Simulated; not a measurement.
# C2Rb2Pd, r2SCAN with spin-orbit coupling: a self-consistent calculation at fixed positions

Program: an electronic-structure code (development build), plane waves with its own PAW datasets. The cell is strained, with displaced atoms. It was generated, and needn't be a real material.

## Input

Lengths are in Å, energies in eV and positions fractional. Keys for the starting density, mixing and convergence are left out.

```yaml
crystal:
  lattice:
    - [2.754526, 4.717265, -0.025582]
    - [-2.685217, 4.677249, 0.042808]
    - [-0.067506, 0.009817, 5.159276]
  atoms:
    - { symbol: C, position: [0.970799, 0.02248, 0.383173] }
    - { symbol: C, position: [0.996804, 0.992481, 0.645138] }
    - { symbol: Rb, position: [0.349516, 0.309017, 0.27704] }
    - { symbol: Rb, position: [0.668773, 0.664343, 0.725628] }
    - { symbol: Pd, position: [0.978646, 0.995707, 0.991143] }
kpoints:
  mp_grid: { grid: [4, 4, 4], shift: [0.5, 0.5, 0.5] }
magnetization:
  noncollinear: true
  spin_orbit: true
scf:
  occupations: { method: cold, width: 0.1738 }
hamiltonian:
  pseudopotentials: { kind: paw_fr }
  xc: r2scan
basis:
  ecutwfc: 500
```

## Result

- Free energy: -14029.2543 eV per cell, -2805.8509 eV per atom (its zero depends on the PAW datasets)
- Energy extrapolated to zero smearing: -14029.2543 eV per cell
- Valence electrons: 44
- k-points at the start of the run: 32
- Spin: spinor wavefunctions, with every site's spin moment under 0.01 μB

Electrons near each atom are the smooth valence density's integral over a sphere (radii in Å: C 1.06, Rb 1.40, Pd 1.40). The spheres may overlap, only waves up to 11 Å⁻¹ are summed, and the values aren't ionic charges.

| Atom | Electrons |
|---|---|
| C 1 | 4.06 |
| C 2 | 4.28 |
| Rb 3 | 7.47 |
| Rb 4 | 7.48 |
| Pd 5 | 17.83 |

Long-wave Fourier components of the smooth valence density, as its integral over the cell times exp(-iG·r), in electrons:

| h k l | d, Å | Re | Im |
|---|---|---|---|
| 0 0 1 | 5.158 | 8.71 | 1.29 |
| 1 0 0 | 4.737 | 14.8 | 3.08 |
| 1 1 0 | 4.697 | 14.9 | 2.60 |
| 0 1 0 | 4.676 | 16.1 | -0.36 |
| 1 0 -1 | 3.525 | 18.3 | -0.18 |
| 0 1 1 | 3.507 | 0.80 | 1.02 |
| 1 1 1 | 3.480 | 18.1 | 3.09 |
| 1 1 -1 | 3.466 | 1.78 | 0.58 |
| 1 0 1 | 3.454 | 2.01 | 2.84 |
| 0 1 -1 | 3.424 | 18.9 | 0.35 |
| 2 1 0 | 2.731 | 21.5 | 3.53 |
| 1 -1 0 | 2.719 | 21.6 | 0.73 |
| 1 2 0 | 2.696 | 21.4 | 2.79 |
| 0 0 2 | 2.579 | 3.52 | 1.38 |

This state isn't known to be the ground state.
